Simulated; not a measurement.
# Sb2Ho6Fe, PBE: a self-consistent calculation at fixed positions

Program: an electronic-structure code (development build), plane waves with its own PAW datasets. The cell matches entry 1531860 of the Crystallography Open Database, at 1.022 times its volume per atom.

## Input

Lengths are in Å, energies in eV and positions fractional. Keys for the starting density, mixing and convergence are left out.

```yaml
crystal:
  lattice:
    - [8.14258444, 0.0, 0.0]
    - [-4.07129222, 7.05168962, 0.0]
    - [0.0, 0.0, 4.16948665]
  atoms:
    - { symbol: Sb, position: [0.3333, 0.6667, 0.0] }
    - { symbol: Sb, position: [0.6667, 0.3333, 0.0] }
    - { symbol: Ho, position: [0.599, 0.0, 0.5], spin: 4.0 }
    - { symbol: Ho, position: [0.401, 0.401, 0.5], spin: -4.0 }
    - { symbol: Ho, position: [0.0, 0.599, 0.5], spin: 4.0 }
    - { symbol: Fe, position: [0.0, 0.0, 0.5], spin: -4.0 }
    - { symbol: Ho, position: [0.235, 0.0, 0.0], spin: 4.0 }
    - { symbol: Ho, position: [0.765, 0.765, 0.0], spin: -4.0 }
    - { symbol: Ho, position: [0.0, 0.235, 0.0], spin: 4.0 }
kpoints:
  mp_grid: { grid: [3, 3, 4], shift: [0.0, 0.0, 0.0] }
magnetization:
  spin_polarized: true
scf:
  occupations: { method: fermi_dirac }
hamiltonian:
  pseudopotentials: { kind: paw }
  xc: pbe
basis:
  ecutwfc: 420
```

## Result

- Free energy: -85370.1055 eV per cell, -9485.5673 eV per atom (its zero depends on the PAW datasets)
- Energy extrapolated to zero smearing: -85369.7404 eV per cell
- Valence electrons: 172
- k-points at the start of the run: 19 (the crystal's symmetry wasn't imposed)
- Spin: collinear
- Total spin moment of the cell: about 7.3 μB

Electrons near each atom are the smooth valence density's integral over a sphere (radii in Å: Sb 1.40, Ho 1.40, Fe 1.40). The spheres may overlap, only waves up to 11 Å⁻¹ are summed, and the values aren't ionic charges. The spin moments are the program's own, from other spheres that don't overlap.

| Atom | Electrons | Spin moment, μB |
|---|---|---|
| Sb 1 | 13.29 | 0.01 |
| Sb 2 | 13.29 | 0.01 |
| Ho 3 | 18.87 | 3.62 |
| Ho 4 | 18.87 | -3.46 |
| Ho 5 | 18.87 | 3.59 |
| Fe 6 | 15.60 | -1.45 |
| Ho 7 | 18.96 | 3.73 |
| Ho 8 | 18.95 | -3.56 |
| Ho 9 | 18.96 | 3.73 |

Long-wave Fourier components of the smooth valence density, as its integral over the cell times exp(-iG·r), in electrons:

| h k l | d, Å | Re | Im |
|---|---|---|---|
| 0 1 0 | 7.052 | 12.4 | 0.00 |
| 1 0 0 | 7.052 | 12.4 | -0.01 |
| 1 -1 0 | 7.052 | 12.3 | 0.00 |
| 0 0 1 | 4.170 | 8.93 | 0.00 |
| 1 1 0 | 4.071 | 1.74 | 4.99 |
| 1 -2 0 | 4.071 | 1.76 | 4.99 |
| 2 -1 0 | 4.071 | 1.75 | -4.99 |
| 0 1 1 | 3.589 | 4.49 | -0.01 |
| 0 1 -1 | 3.589 | 4.49 | -0.01 |
| 1 0 1 | 3.589 | 4.48 | -0.01 |
| 1 0 -1 | 3.589 | 4.48 | -0.01 |
| 1 -1 1 | 3.589 | 4.47 | 0.01 |
| 1 -1 -1 | 3.589 | 4.47 | 0.00 |
| 0 2 0 | 3.526 | 12.4 | 0.01 |

A later search on this cell and these settings reached a state 4.2 meV per atom lower, so the state above isn't the ground state. An open f shell has many self-consistent states, and a run often ends in a higher one.
